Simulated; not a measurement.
# KI4P2, r2SCAN with spin-orbit coupling: a self-consistent calculation at fixed positions

Program: an electronic-structure code (development build), plane waves with its own PAW datasets. The cell is a crystal's, with a point defect. It was generated, and needn't be a real material.

## Input

Lengths are in Å, energies in eV and positions fractional. Keys for the starting density, mixing and convergence are left out.

```yaml
crystal:
  lattice:
    - [4.718257, 0.006738, 0.026421]
    - [-2.353293, 4.068041, 0.009498]
    - [-2.285608, 1.424803, 12.842918]
  atoms:
    - { symbol: K, position: [0.495273, 0.488766, 0.501767] }
    - { symbol: I, position: [0.083, 0.921463, 0.272208] }
    - { symbol: I, position: [0.911988, 0.090482, 0.726758] }
    - { symbol: I, position: [0.303586, 0.697755, 0.909176] }
    - { symbol: I, position: [0.695982, 0.296134, 0.093093] }
    - { symbol: P, position: [0.230039, 0.758319, 0.68738] }
    - { symbol: P, position: [0.99829, 0.999063, 0.999405] }
kpoints:
  mp_grid: { grid: [5, 5, 2], shift: [0.5, 0.0, 0.5] }
magnetization:
  noncollinear: true
  spin_orbit: true
scf:
  occupations: { method: fermi_dirac }
hamiltonian:
  pseudopotentials: { kind: paw_fr }
  xc: r2scan
basis:
  ecutwfc: 500
```

## Result

- Free energy: -33121.2129 eV per cell, -4731.6018 eV per atom (its zero depends on the PAW datasets)
- Energy extrapolated to zero smearing: -33121.1301 eV per cell
- Valence electrons: 87
- k-points at the start of the run: 25
- Spin: spinor wavefunctions, with every site's spin moment under 0.01 μB

Electrons near each atom are the smooth valence density's integral over a sphere (radii in Å: K 1.40, I 1.40, P 1.39). The spheres may overlap, only waves up to 11 Å⁻¹ are summed, and the values aren't ionic charges.

| Atom | Electrons |
|---|---|
| K 1 | 7.78 |
| I 2 | 15.07 |
| I 3 | 15.05 |
| I 4 | 15.04 |
| I 5 | 14.97 |
| P 6 | 4.20 |
| P 7 | 3.93 |

Long-wave Fourier components of the smooth valence density, as its integral over the cell times exp(-iG·r), in electrons:

| h k l | d, Å | Re | Im |
|---|---|---|---|
| 0 0 1 | 12.847 | 17.2 | 4.13 |
| 0 0 2 | 6.424 | -8.19 | -3.22 |
| 0 0 3 | 4.282 | 6.02 | -0.34 |
| 1 0 0 | 4.071 | 10.1 | -2.76 |
| 1 -1 -1 | 4.053 | 8.60 | 4.15 |
| 0 1 0 | 4.044 | 10.6 | 1.55 |
| 1 -1 0 | 3.992 | -1.66 | 0.10 |
| 0 1 1 | 3.992 | -3.53 | -1.26 |
| 1 0 -1 | 3.986 | -3.89 | 1.12 |
| 1 0 1 | 3.783 | 1.25 | 1.12 |
| 1 -1 -2 | 3.749 | -0.99 | -2.40 |
| 0 1 -1 | 3.735 | 2.07 | 0.16 |
| 0 1 2 | 3.617 | -47.4 | -1.44 |
| 1 -1 1 | 3.610 | -47.0 | -2.37 |

This state isn't known to be the ground state.
